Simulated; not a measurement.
# Sn6IrLu2, a composed functional: a self-consistent calculation at fixed positions

Program: an electronic-structure code (development build), plane waves with its own PAW datasets. The cell is a known structure type with other elements put in, then strained and with its atoms displaced. It was generated, and needn't be a real material.

## Input

Lengths are in Å, energies in eV and positions fractional. Keys for the starting density, mixing and convergence are left out.

```yaml
crystal:
  lattice:
    - [4.264147, 0.000581, 0.001959]
    - [2.130568, -11.036265, 0.003697]
    - [-0.001988, 0.001065, -4.326252]
  atoms:
    - { symbol: Sn, position: [0.746481, 0.593849, 0.509353] }
    - { symbol: Sn, position: [0.268327, 0.42094, 0.478952] }
    - { symbol: Sn, position: [0.088002, 0.863784, 0.495566] }
    - { symbol: Sn, position: [0.90561, 0.139787, 0.474318] }
    - { symbol: Sn, position: [0.467043, 0.125311, 0.905531] }
    - { symbol: Sn, position: [0.607776, 0.8673, 0.986902] }
    - { symbol: Ir, position: [0.570066, 0.005385, 0.511573] }
    - { symbol: Lu, position: [0.163394, 0.634266, 0.979325] }
    - { symbol: Lu, position: [0.866306, 0.367967, 0.010056] }
kpoints:
  mp_grid: { grid: [4, 2, 4], shift: [0.5, 0.5, 0.0] }
magnetization:
  spin_polarized: false
scf:
  occupations: { method: gaussian, width: 0.0252 }
  lower_state_search: "off"
hamiltonian:
  pseudopotentials: { kind: paw }
  xc: { exchange: r2scan, correlation: pbe }
basis:
  ecutwfc: 500
```

## Result

- Free energy: -77658.1047 eV per cell, -8628.6783 eV per atom (its zero depends on the PAW datasets)
- Energy extrapolated to zero smearing: -77658.1033 eV per cell
- Valence electrons: 151
- k-points at the start of the run: 16
- Spin: not polarised

Electrons near each atom are the smooth valence density's integral over a sphere (radii in Å: Sn 1.40, Ir 1.40, Lu 1.40). The spheres may overlap, only waves up to 11 Å⁻¹ are summed, and the values aren't ionic charges.

| Atom | Electrons |
|---|---|
| Sn 1 | 12.47 |
| Sn 2 | 12.49 |
| Sn 3 | 12.43 |
| Sn 4 | 12.63 |
| Sn 5 | 12.84 |
| Sn 6 | 12.45 |
| Ir 7 | 16.97 |
| Lu 8 | 22.91 |
| Lu 9 | 22.86 |

Long-wave Fourier components of the smooth valence density, as its integral over the cell times exp(-iG·r), in electrons:

| h k l | d, Å | Re | Im |
|---|---|---|---|
| 0 1 0 | 11.037 | -3.24 | 0.97 |
| 0 2 0 | 5.518 | 15.7 | -1.90 |
| 0 0 1 | 4.326 | 4.84 | 6.28 |
| 1 0 0 | 4.187 | 9.96 | 8.00 |
| 1 1 0 | 4.186 | -12.2 | 10.2 |
| 0 1 -1 | 4.029 | -20.7 | -2.78 |
| 0 1 1 | 4.027 | -23.6 | 5.34 |
| 1 -1 0 | 3.690 | -41.0 | 9.62 |
| 1 2 0 | 3.689 | -26.4 | 8.43 |
| 0 3 0 | 3.679 | 13.0 | -2.48 |
| 0 2 -1 | 3.405 | -29.5 | 2.60 |
| 0 2 1 | 3.404 | -13.0 | 3.52 |
| 1 -2 0 | 3.067 | -2.99 | -1.61 |
| 1 3 0 | 3.067 | 6.99 | 3.70 |

This state isn't known to be the ground state.
